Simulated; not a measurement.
# YbOs2Si2, PBE: a self-consistent calculation at fixed positions

Program: an electronic-structure code (development build), plane waves with its own PAW datasets. The cell is a slab in vacuum. It was generated, and needn't be a real material.

## Input

Lengths are in Å, energies in eV and positions fractional. Keys for the starting density, mixing and convergence are left out.

```yaml
crystal:
  lattice:
    - [4.060491, 0.0, 0.0]
    - [2.042247, -5.178077, 0.0]
    - [0.0, 0.0, 13.539428]
  atoms:
    - { symbol: Yb, position: [0.997672, 0.972973, 0.040922] }
    - { symbol: Os, position: [0.867682, 0.241806, 0.24312] }
    - { symbol: Os, position: [0.338802, 0.33079, 0.11463] }
    - { symbol: Si, position: [0.460102, 0.003729, 0.196006] }
    - { symbol: Si, position: [0.693424, 0.609062, 0.141771] }
kpoints:
  mp_grid: { grid: [5, 4, 1], shift: [0.5, 0.5, 0.0] }
magnetization:
  spin_polarized: false
scf:
  occupations: { method: fermi_dirac }
  lower_state_search: "off"
hamiltonian:
  pseudopotentials: { kind: paw }
  xc: pbe
basis:
  ecutwfc: 420
```

## Result

- Free energy: -37830.8416 eV per cell, -7566.1683 eV per atom (its zero depends on the PAW datasets)
- Energy extrapolated to zero smearing: -37830.7120 eV per cell
- Valence electrons: 64
- k-points at the start of the run: 10
- Spin: not polarised

Electrons near each atom are the smooth valence density's integral over a sphere (radii in Å: Yb 1.40, Os 1.40, Si 1.40). The spheres may overlap, only waves up to 11 Å⁻¹ are summed, and the values aren't ionic charges.

| Atom | Electrons |
|---|---|
| Yb 1 | 22.09 |
| Os 2 | 14.88 |
| Os 3 | 15.21 |
| Si 4 | 4.59 |
| Si 5 | 3.83 |

Long-wave Fourier components of the smooth valence density, as its integral over the cell times exp(-iG·r), in electrons:

| h k l | d, Å | Re | Im |
|---|---|---|---|
| 0 0 1 | 13.539 | 38.6 | -38.3 |
| 0 0 2 | 6.770 | 3.64 | -31.3 |
| 0 1 0 | 5.178 | 15.1 | -19.5 |
| 0 1 1 | 4.836 | -3.74 | -7.42 |
| 0 1 -1 | 4.836 | 32.0 | -2.23 |
| 0 0 3 | 4.513 | 1.56 | -11.9 |
| 0 1 2 | 4.113 | 5.28 | 9.14 |
| 0 1 -2 | 4.113 | 22.2 | 16.4 |
| 1 1 0 | 3.783 | 18.8 | 4.01 |
| 1 0 0 | 3.777 | 17.5 | 0.19 |
| 1 1 1 | 3.644 | 11.4 | 1.43 |
| 1 1 -1 | 3.644 | 14.0 | 16.3 |
| 1 0 1 | 3.638 | 15.3 | -11.5 |
| 1 0 -1 | 3.638 | 9.83 | 0.75 |

This state isn't known to be the ground state.
